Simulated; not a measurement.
# RbBr, PBE: a self-consistent calculation at fixed positions

Program: an electronic-structure code (development build), plane waves with its own PAW datasets. The cell is a known structure type with other elements put in, at an estimated volume. It was generated, and needn't be a real material.

## Input

Lengths are in Å, energies in eV and positions fractional. Keys for the starting density, mixing and convergence are left out.

```yaml
crystal:
  lattice:
    - [0.0, 3.533078, 3.533078]
    - [3.533078, 0.0, 3.533078]
    - [3.533078, 3.533078, 0.0]
  atoms:
    - { symbol: Rb, position: [0.0, 0.0, 0.0] }
    - { symbol: Br, position: [0.5, 0.5, 0.5] }
kpoints:
  mp_grid: { grid: [5, 5, 5], shift: [0.0, 0.0, 0.0] }
magnetization:
  spin_polarized: false
scf:
  occupations: { method: fermi_dirac }
  lower_state_search: "off"
hamiltonian:
  pseudopotentials: { kind: paw }
  xc: pbe
basis:
  ecutwfc: 420
```

## Result

- Free energy: -6054.0693 eV per cell, -3027.0347 eV per atom (its zero depends on the PAW datasets)
- Energy extrapolated to zero smearing: -6054.0693 eV per cell
- Valence electrons: 16
- k-points at the start of the run: 10
- Spin: not polarised

Electrons near each atom are the smooth valence density's integral over a sphere (radii in Å: Rb 1.40, Br 1.40). The spheres may overlap, only waves up to 11 Å⁻¹ are summed, and the values aren't ionic charges.

| Atom | Electrons |
|---|---|
| Rb 1 | 7.44 |
| Br 2 | 6.08 |

Long-wave Fourier components of the smooth valence density, as its integral over the cell times exp(-iG·r), in electrons:

| h k l | d, Å | Re | Im |
|---|---|---|---|
| 0 0 1 | 4.080 | 1.18 | 0.00 |
| 0 1 0 | 4.080 | 1.18 | 0.00 |
| 1 0 0 | 4.080 | 1.18 | 0.00 |
| 1 1 1 | 4.080 | 1.18 | 0.00 |
| 0 1 1 | 3.533 | 8.81 | 0.00 |
| 1 0 1 | 3.533 | 8.81 | 0.00 |
| 1 1 0 | 3.533 | 8.81 | 0.00 |
| 0 1 -1 | 2.498 | 4.98 | 0.00 |
| 1 0 -1 | 2.498 | 4.98 | 0.00 |
| 1 1 2 | 2.498 | 4.98 | 0.00 |
| 1 2 1 | 2.498 | 4.98 | 0.00 |
| 1 -1 0 | 2.498 | 4.98 | 0.00 |
| 2 1 1 | 2.498 | 4.98 | 0.00 |
| 0 1 2 | 2.131 | 1.22 | 0.00 |

This state isn't known to be the ground state.
